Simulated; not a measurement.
# F6MnCs2Na, a composed functional: a self-consistent calculation at fixed positions

Program: an electronic-structure code (development build), plane waves with its own PAW datasets. The cell is a known structure type with other elements put in, at an estimated volume. It was generated, and needn't be a real material.

## Input

Lengths are in Å, energies in eV and positions fractional. Keys for the starting density, mixing and convergence are left out.

```yaml
crystal:
  lattice:
    - [0.0, 5.975357, 0.0]
    - [5.975357, 0.0, 0.0]
    - [2.987678, 2.987678, -4.374183]
  atoms:
    - { symbol: F, position: [0.231, 0.231, 0.538] }
    - { symbol: F, position: [0.769, 0.769, 0.462] }
    - { symbol: Mn, position: [0.0, 0.0, 0.0] }
    - { symbol: Cs, position: [0.75, 0.25, 0.5] }
    - { symbol: Cs, position: [0.25, 0.75, 0.5] }
    - { symbol: F, position: [0.221, 0.221, 0.0] }
    - { symbol: F, position: [0.221, 0.779, 0.0] }
    - { symbol: F, position: [0.779, 0.779, 0.0] }
    - { symbol: F, position: [0.779, 0.221, 0.0] }
    - { symbol: Na, position: [0.5, 0.5, 0.0] }
kpoints:
  mp_grid: { grid: [4, 4, 4], shift: [0.0, 0.0, 0.5] }
magnetization:
  spin_polarized: false
scf:
  occupations: { method: fermi_dirac }
  lower_state_search: "off"
hamiltonian:
  pseudopotentials: { kind: paw }
  xc: { exchange: { pbe: 0.68, slater: 0.32 }, correlation: pbe }
basis:
  ecutwfc: 420
```

## Result

- Free energy: -21355.9374 eV per cell, -2135.5937 eV per atom (its zero depends on the PAW datasets)
- Energy extrapolated to zero smearing: -21355.7503 eV per cell
- Valence electrons: 84
- k-points at the start of the run: 11
- Spin: not polarised

Electrons near each atom are the smooth valence density's integral over a sphere (radii in Å: F 0.96, Mn 1.40, Cs 1.40, Na 1.40). The spheres may overlap, only waves up to 11 Å⁻¹ are summed, and the values aren't ionic charges.

| Atom | Electrons |
|---|---|
| F 1 | 6.67 |
| F 2 | 6.67 |
| Mn 3 | 15.55 |
| Cs 4 | 6.72 |
| Cs 5 | 6.72 |
| F 6 | 6.71 |
| F 7 | 6.71 |
| F 8 | 6.71 |
| F 9 | 6.71 |
| Na 10 | 8.32 |

Long-wave Fourier components of the smooth valence density, as its integral over the cell times exp(-iG·r), in electrons:

| h k l | d, Å | Re | Im |
|---|---|---|---|
| 1 0 0 | 4.934 | 11.1 | 0.00 |
| 0 1 0 | 4.934 | 11.1 | 0.00 |
| 0 1 1 | 4.934 | 11.1 | 0.00 |
| 1 0 1 | 4.934 | 11.1 | 0.00 |
| 0 0 1 | 4.374 | 22.2 | 0.00 |
| 1 1 1 | 4.225 | 22.8 | 0.00 |
| 1 -1 0 | 4.225 | 22.8 | 0.00 |
| 1 1 2 | 3.039 | 13.1 | 0.00 |
| 1 1 0 | 3.039 | 13.1 | 0.00 |
| 1 -1 1 | 3.039 | 13.1 | 0.00 |
| 1 -1 -1 | 3.039 | 13.1 | 0.00 |
| 0 2 1 | 2.988 | 13.3 | 0.00 |
| 2 0 1 | 2.988 | 13.3 | 0.00 |
| 0 1 2 | 2.621 | 3.24 | 0.00 |

This state isn't known to be the ground state.
